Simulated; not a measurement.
# RuF2, revPBE with spin-orbit coupling: a self-consistent calculation at fixed positions

Program: an electronic-structure code (development build), plane waves with its own PAW datasets. The cell is a known structure type with other elements put in, at an estimated volume. It was generated, and needn't be a real material.

## Input

Lengths are in Å, energies in eV and positions fractional. Keys for the starting density, mixing and convergence are left out.

```yaml
crystal:
  lattice:
    - [0.0, 2.441647, 2.441647]
    - [2.441647, 0.0, 2.441647]
    - [2.441647, 2.441647, 0.0]
  atoms:
    - { symbol: Ru, position: [0.0, 0.0, 0.0], spin: 2, spin_axis: [0.70711, 0.70711, 0.0] }
    - { symbol: F, position: [0.25, 0.25, 0.25] }
    - { symbol: F, position: [0.75, 0.75, 0.75] }
kpoints:
  mp_grid: { grid: [6, 6, 6], shift: [0.0, 0.0, 0.0] }
magnetization:
  noncollinear: true
  spin_orbit: true
scf:
  occupations: { method: fermi_dirac }
hamiltonian:
  pseudopotentials: { kind: paw_fr }
  xc: revpbe
basis:
  ecutwfc: 420
```

## Result

- Free energy: -7500.3795 eV per cell, -2500.1265 eV per atom (its zero depends on the PAW datasets)
- Energy extrapolated to zero smearing: -7500.3438 eV per cell
- Valence electrons: 30
- k-points at the start of the run: 46
- Spin: spinor wavefunctions
- Total spin moment of the cell: about (1.4, 1.4, 0.0) μB

Electrons near each atom are the smooth valence density's integral over a sphere (radii in Å: Ru 1.40, F 0.96). The spheres may overlap, only waves up to 11 Å⁻¹ are summed, and the values aren't ionic charges. The spin moments are the program's own, under a smooth weight round each atom that overlaps its neighbours', so an atom can show some of a neighbour's spin and they needn't add up to the total.

| Atom | Electrons | Spin moment (x, y, z), μB |
|---|---|---|
| Ru 1 | 15.32 | 1.03, 1.03, 0.00 |
| F 2 | 6.81 | 0.25, 0.25, 0.00 |
| F 3 | 6.81 | 0.25, 0.25, 0.00 |

Long-wave Fourier components of the smooth valence density, as its integral over the cell times exp(-iG·r), in electrons:

| h k l | d, Å | Re | Im |
|---|---|---|---|
| 0 0 1 | 2.819 | 9.14 | 0.00 |
| 0 1 0 | 2.819 | 9.14 | 0.00 |
| 1 0 0 | 2.819 | 9.14 | 0.00 |
| 1 1 1 | 2.819 | 9.14 | 0.00 |
| 0 1 1 | 2.442 | -1.65 | 0.00 |
| 1 0 1 | 2.442 | -1.65 | 0.00 |
| 1 1 0 | 2.442 | -1.65 | 0.00 |
| 0 1 -1 | 1.726 | 11.1 | 0.00 |
| 1 0 -1 | 1.726 | 11.1 | 0.00 |
| 1 1 2 | 1.726 | 11.1 | 0.00 |
| 1 2 1 | 1.726 | 11.1 | 0.00 |
| 1 -1 0 | 1.726 | 11.1 | 0.00 |
| 2 1 1 | 1.726 | 11.1 | 0.00 |
| 1 1 -1 | 1.472 | 3.03 | 0.00 |

This state isn't known to be the ground state.
